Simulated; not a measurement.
# W2O8Cs4Na2, r2SCAN: a self-consistent calculation at fixed positions

Program: an electronic-structure code (development build), plane waves with its own PAW datasets. The cell is a known structure type with other elements put in, at an estimated volume. It was generated, and needn't be a real material.

## Input

Lengths are in Å, energies in eV and positions fractional. Keys for the starting density, mixing and convergence are left out.

```yaml
crystal:
  lattice:
    - [8.498049, 0.0, 0.0]
    - [0.0, 6.320671, 0.0]
    - [-0.288685, 0.0, 6.213805]
  atoms:
    - { symbol: W, position: [0.2422, 0.25, 0.2907] }
    - { symbol: W, position: [0.7578, 0.75, 0.7093] }
    - { symbol: O, position: [0.4471, 0.25, 0.3004] }
    - { symbol: O, position: [0.5529, 0.75, 0.6996] }
    - { symbol: Cs, position: [0.5038, 0.25, 0.7994] }
    - { symbol: Cs, position: [0.4962, 0.75, 0.2006] }
    - { symbol: O, position: [0.1756, 0.25, 0.5503] }
    - { symbol: O, position: [0.8244, 0.75, 0.4497] }
    - { symbol: Na, position: [0.0236, 0.25, 0.8673] }
    - { symbol: Na, position: [0.9764, 0.75, 0.1327] }
    - { symbol: O, position: [0.83, 0.529, 0.8486] }
    - { symbol: O, position: [0.17, 0.029, 0.1514] }
    - { symbol: O, position: [0.17, 0.471, 0.1514] }
    - { symbol: O, position: [0.83, 0.971, 0.8486] }
    - { symbol: Cs, position: [0.8149, 0.25, 0.3435] }
    - { symbol: Cs, position: [0.1851, 0.75, 0.6565] }
kpoints:
  mp_grid: { grid: [2, 3, 3], shift: [0.5, 0.5, 0.0] }
magnetization:
  spin_polarized: false
scf:
  occupations: { method: fermi_dirac }
  lower_state_search: "off"
hamiltonian:
  pseudopotentials: { kind: paw }
  xc: r2scan
basis:
  ecutwfc: 500
```

## Result

- Free energy: -51073.5349 eV per cell, -3192.0959 eV per atom (its zero depends on the PAW datasets)
- Energy extrapolated to zero smearing: -51073.3970 eV per cell
- Valence electrons: 130
- k-points at the start of the run: 6
- Spin: not polarised

Electrons near each atom are the smooth valence density's integral over a sphere (radii in Å: W 1.40, O 0.95, Cs 1.40, Na 1.40). The spheres may overlap, only waves up to 11 Å⁻¹ are summed, and the values aren't ionic charges.

| Atom | Electrons |
|---|---|
| W 1 | 14.72 |
| W 2 | 14.72 |
| O 3 | 5.82 |
| O 4 | 5.82 |
| Cs 5 | 6.70 |
| Cs 6 | 6.70 |
| O 7 | 5.84 |
| O 8 | 5.84 |
| Na 9 | 8.33 |
| Na 10 | 8.33 |
| O 11 | 5.83 |
| O 12 | 5.83 |
| O 13 | 5.83 |
| O 14 | 5.83 |
| Cs 15 | 6.69 |
| Cs 16 | 6.69 |

Long-wave Fourier components of the smooth valence density, as its integral over the cell times exp(-iG·r), in electrons:

| h k l | d, Å | Re | Im |
|---|---|---|---|
| 1 0 0 | 8.489 | 14.3 | 0.00 |
| 0 0 1 | 6.214 | 0.62 | 0.00 |
| 1 0 -1 | 5.129 | 35.2 | 0.00 |
| 1 1 0 | 5.070 | -29.6 | 0.00 |
| 1 -1 0 | 5.070 | 29.6 | 0.00 |
| 1 0 1 | 4.907 | -17.4 | 0.00 |
| 0 1 1 | 4.431 | -16.6 | 0.00 |
| 0 1 -1 | 4.431 | 16.6 | 0.00 |
| 2 0 0 | 4.244 | -11.0 | 0.00 |
| 1 1 -1 | 3.983 | -0.84 | 0.00 |
| 1 -1 -1 | 3.983 | 0.84 | 0.00 |
| 1 1 1 | 3.876 | 14.2 | 0.00 |
| 1 -1 1 | 3.876 | -14.2 | 0.00 |
| 2 0 -1 | 3.583 | 14.5 | 0.00 |

This state isn't known to be the ground state.
